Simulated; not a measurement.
# H6Cs2Be2Ti4Si4Tb4, PBE: a self-consistent calculation at fixed positions

Program: an electronic-structure code (development build), plane waves with its own PAW datasets. The cell is a stack of two films. It was generated, and needn't be a real material.

## Input

Lengths are in Å, energies in eV and positions fractional. Keys for the starting density, mixing and convergence are left out.

```yaml
crystal:
  lattice:
    - [4.477363, 0.004921, -0.11211]
    - [0.005373, 5.065096, -0.088557]
    - [-0.530298, -0.3836, 21.724301]
  atoms:
    - { symbol: H, position: [0.129931, 0.003719, 0.064905] }
    - { symbol: H, position: [0.971103, 0.490515, 0.400888] }
    - { symbol: Cs, position: [0.322965, 0.511462, 0.126452] }
    - { symbol: Cs, position: [0.751575, 0.974471, 0.338717] }
    - { symbol: H, position: [0.816977, 0.203996, 0.152671] }
    - { symbol: H, position: [0.265999, 0.695004, 0.312455] }
    - { symbol: H, position: [0.28268, 0.305801, 0.306845] }
    - { symbol: H, position: [0.837426, 0.786196, 0.150816] }
    - { symbol: Be, position: [0.93549, 0.967424, 0.118868] }
    - { symbol: Be, position: [0.19025, 0.476906, 0.348547] }
    - { symbol: Ti, position: [0.431464, 0.647163, 0.690859] }
    - { symbol: Ti, position: [0.417062, 0.64823, 0.945013] }
    - { symbol: Ti, position: [0.906306, 0.168332, 0.687946] }
    - { symbol: Ti, position: [0.923367, 0.144846, 0.941738] }
    - { symbol: Si, position: [0.929477, 0.658679, 0.504804] }
    - { symbol: Si, position: [0.903995, 0.648528, 0.758416] }
    - { symbol: Si, position: [0.429374, 0.136462, 0.63769] }
    - { symbol: Si, position: [0.403385, 0.157239, 0.885307] }
    - { symbol: Tb, position: [0.907759, 0.631458, 0.605122] }
    - { symbol: Tb, position: [0.921108, 0.659534, 0.858513] }
    - { symbol: Tb, position: [0.408223, 0.141778, 0.535166] }
    - { symbol: Tb, position: [0.427257, 0.103795, 0.775992] }
kpoints:
  mp_grid: { grid: [4, 4, 1], shift: [0.0, 0.0, 0.5] }
magnetization:
  spin_polarized: false
scf:
  occupations: { method: fermi_dirac }
  lower_state_search: "off"
hamiltonian:
  pseudopotentials: { kind: paw }
  xc: pbe
basis:
  ecutwfc: 420
```

## Result

- Free energy: -63911.5081 eV per cell, -2905.0686 eV per atom (its zero depends on the PAW datasets)
- Energy extrapolated to zero smearing: -63909.9456 eV per cell
- Valence electrons: 168
- k-points at the start of the run: 10
- Spin: not polarised

Electrons near each atom are the smooth valence density's integral over a sphere (radii in Å: H 0.66, Cs 1.40, Be 1.31, Ti 1.40, Si 1.40, Tb 1.40). The spheres may overlap, only waves up to 11 Å⁻¹ are summed, and the values aren't ionic charges.

| Atom | Electrons |
|---|---|
| H 1 | 0.65 |
| H 2 | 0.64 |
| Cs 3 | 6.72 |
| Cs 4 | 6.72 |
| H 5 | 0.68 |
| H 6 | 0.71 |
| H 7 | 0.73 |
| H 8 | 0.77 |
| Be 9 | 2.28 |
| Be 10 | 2.24 |
| Ti 11 | 10.89 |
| Ti 12 | 10.60 |
| Ti 13 | 10.95 |
| Ti 14 | 10.67 |
| Si 15 | 3.39 |
| Si 16 | 3.77 |
| Si 17 | 3.89 |
| Si 18 | 3.53 |
| Tb 19 | 17.26 |
| Tb 20 | 17.27 |
| Tb 21 | 17.04 |
| Tb 22 | 17.11 |

Long-wave Fourier components of the smooth valence density, as its integral over the cell times exp(-iG·r), in electrons:

| h k l | d, Å | Re | Im |
|---|---|---|---|
| 0 0 1 | 21.694 | -5.80 | 67.6 |
| 0 0 2 | 10.847 | -4.74 | -3.71 |
| 0 0 3 | 7.231 | 0.32 | 21.6 |
| 0 0 4 | 5.424 | -16.6 | -2.38 |
| 0 1 0 | 5.063 | 2.13 | 4.04 |
| 0 1 -1 | 4.969 | -3.36 | 6.64 |
| 0 1 1 | 4.893 | -8.68 | 8.51 |
| 0 1 -2 | 4.651 | 0.29 | -9.28 |
| 0 1 2 | 4.527 | -8.19 | 6.56 |
| 1 0 0 | 4.473 | 0.73 | 0.85 |
| 1 0 -1 | 4.425 | 8.92 | -1.27 |
| 1 0 1 | 4.339 | 2.75 | -1.72 |
| 0 0 5 | 4.339 | -17.0 | 30.2 |
| 0 1 -3 | 4.217 | 8.76 | 14.7 |

This state isn't known to be the ground state.
